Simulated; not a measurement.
# Zr6V2O2, r2SCAN +U: a self-consistent calculation at fixed positions

Program: an electronic-structure code (development build), plane waves with its own PAW datasets. The cell is a known structure type with other elements put in, at an estimated volume. It was generated, and needn't be a real material.

## Input

Lengths are in Å, energies in eV and positions fractional. Keys for the starting density, mixing and convergence are left out.

```yaml
crystal:
  lattice:
    - [4.17792421, 0.0, 4.17792421]
    - [0.0, 4.17792421, 0.0]
    - [4.17792421, 0.0, -4.17792421]
  atoms:
    - { symbol: Zr, position: [0.25, 0.5, 0.75] }
    - { symbol: Zr, position: [0.75, 0.5, 0.25] }
    - { symbol: Zr, position: [0.0, 0.0, 0.5] }
    - { symbol: Zr, position: [0.5, 0.0, 0.0] }
    - { symbol: Zr, position: [0.25, 0.5, 0.25] }
    - { symbol: Zr, position: [0.75, 0.5, 0.75] }
    - { symbol: V, position: [0.0, 0.0, 0.0] }
    - { symbol: V, position: [0.5, 0.0, 0.5] }
    - { symbol: O, position: [0.0, 0.5, 0.5] }
    - { symbol: O, position: [0.5, 0.5, 0.0] }
kpoints:
  mp_grid: { grid: [3, 4, 3], shift: [0.0, 0.5, 0.0] }
magnetization:
  spin_polarized: true
scf:
  occupations: { method: fermi_dirac }
hamiltonian:
  pseudopotentials: { kind: paw }
  xc: r2scan
  hubbard:
    projectors: all-electron-ortho-atomic
    sites: [{ species: V, l: d, u: 4.68, j: 0.76 }]
basis:
  ecutwfc: 500
```

## Result

- Free energy: -32138.4766 eV per cell, -3213.8477 eV per atom (its zero depends on the PAW datasets)
- Energy extrapolated to zero smearing: -32138.3687 eV per cell
- Valence electrons: 110
- k-points at the start of the run: 18 (the crystal's symmetry wasn't imposed)
- Spin: collinear
- Total spin moment of the cell: about 3.8 μB

Electrons near each atom are the smooth valence density's integral over a sphere (radii in Å: Zr 1.40, V 1.40, O 0.95). The spheres may overlap, only waves up to 11 Å⁻¹ are summed, and the values aren't ionic charges. The spin moments are the program's own, from other spheres that don't overlap.

| Atom | Electrons | Spin moment, μB |
|---|---|---|
| Zr 1 | 10.65 | -0.07 |
| Zr 2 | 10.65 | -0.07 |
| Zr 3 | 10.64 | -0.10 |
| Zr 4 | 10.64 | -0.10 |
| Zr 5 | 10.65 | -0.07 |
| Zr 6 | 10.65 | -0.07 |
| V 7 | 12.18 | 2.33 |
| V 8 | 12.18 | 2.33 |
| O 9 | 6.07 | -0.03 |
| O 10 | 6.07 | -0.03 |

Long-wave Fourier components of the smooth valence density, as its integral over the cell times exp(-iG·r), in electrons:

| h k l | d, Å | Re | Im |
|---|---|---|---|
| 0 1 0 | 4.178 | -6.01 | 0.00 |
| 1 0 1 | 4.178 | -6.04 | 0.00 |
| 1 0 -1 | 4.178 | -6.04 | 0.00 |
| 0 0 2 | 2.954 | 13.3 | 0.00 |
| 1 1 1 | 2.954 | 13.3 | 0.00 |
| 1 1 -1 | 2.954 | 13.3 | 0.00 |
| 1 -1 1 | 2.954 | 13.3 | 0.00 |
| 1 -1 -1 | 2.954 | 13.3 | 0.00 |
| 2 0 0 | 2.954 | 13.3 | 0.00 |
| 0 1 2 | 2.412 | 32.7 | 0.00 |
| 0 1 -2 | 2.412 | 32.7 | 0.00 |
| 2 1 0 | 2.412 | 32.7 | 0.00 |
| 2 -1 0 | 2.412 | 32.7 | 0.00 |
| 0 2 0 | 2.089 | 39.2 | 0.00 |

This state isn't known to be the ground state.
